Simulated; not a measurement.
# Ta4Sn4, a composed functional: a self-consistent calculation at fixed positions

Program: an electronic-structure code (development build), plane waves with its own PAW datasets. The cell is a known structure type with other elements put in, then strained and with its atoms displaced. It was generated, and needn't be a real material.

## Input

Lengths are in Å, energies in eV and positions fractional. Keys for the starting density, mixing and convergence are left out.

```yaml
crystal:
  lattice:
    - [6.623531, -0.134101, 0.013013]
    - [-0.124178, 6.246221, -0.051144]
    - [0.007677, -0.032582, 3.875415]
  atoms:
    - { symbol: Ta, position: [0.184614, 0.995045, 0.273488] }
    - { symbol: Ta, position: [0.822422, 0.99358, 0.738813] }
    - { symbol: Ta, position: [0.708354, 0.497394, 0.723018] }
    - { symbol: Ta, position: [0.313291, 0.50399, 0.23855] }
    - { symbol: Sn, position: [0.600645, 0.190571, 0.272202] }
    - { symbol: Sn, position: [0.423373, 0.807437, 0.755256] }
    - { symbol: Sn, position: [0.103218, 0.295378, 0.735642] }
    - { symbol: Sn, position: [0.910511, 0.687498, 0.255825] }
kpoints:
  mp_grid: { grid: [3, 3, 5], shift: [0.5, 0.5, 0.5] }
magnetization:
  spin_polarized: false
scf:
  occupations: { method: fermi_dirac }
  lower_state_search: "off"
hamiltonian:
  pseudopotentials: { kind: paw }
  xc: { exchange: { pbe: 0.12, rpw86: 0.88 }, correlation: pbe }
basis:
  ecutwfc: 420
```

## Result

- Free energy: -64248.4273 eV per cell, -8031.0534 eV per atom (its zero depends on the PAW datasets)
- Energy extrapolated to zero smearing: -64248.3322 eV per cell
- Valence electrons: 108
- k-points at the start of the run: 23
- Spin: not polarised

Electrons near each atom are the smooth valence density's integral over a sphere (radii in Å: Ta 1.40, Sn 1.40). The spheres may overlap, only waves up to 11 Å⁻¹ are summed, and the values aren't ionic charges.

| Atom | Electrons |
|---|---|
| Ta 1 | 11.31 |
| Ta 2 | 11.34 |
| Ta 3 | 11.33 |
| Ta 4 | 11.23 |
| Sn 5 | 12.66 |
| Sn 6 | 12.66 |
| Sn 7 | 12.78 |
| Sn 8 | 12.83 |

Long-wave Fourier components of the smooth valence density, as its integral over the cell times exp(-iG·r), in electrons:

| h k l | d, Å | Re | Im |
|---|---|---|---|
| 1 0 0 | 6.620 | 1.55 | 0.99 |
| 0 1 0 | 6.242 | 0.66 | 0.50 |
| 1 -1 0 | 4.635 | 2.34 | 0.01 |
| 1 1 0 | 4.453 | 0.92 | -0.83 |
| 0 0 1 | 3.875 | -5.02 | 0.06 |
| 1 0 1 | 3.349 | -8.43 | -1.71 |
| 1 0 -1 | 3.339 | 6.91 | -1.79 |
| 0 1 -1 | 3.317 | -1.31 | 0.90 |
| 2 0 0 | 3.310 | -6.92 | 0.26 |
| 0 1 1 | 3.268 | -0.46 | 2.82 |
| 0 2 0 | 3.121 | 1.45 | -0.73 |
| 1 -1 1 | 2.995 | -25.1 | 4.57 |
| 2 -1 0 | 2.974 | 30.3 | -4.95 |
| 1 -1 -1 | 2.952 | 24.3 | 0.23 |

This state isn't known to be the ground state.
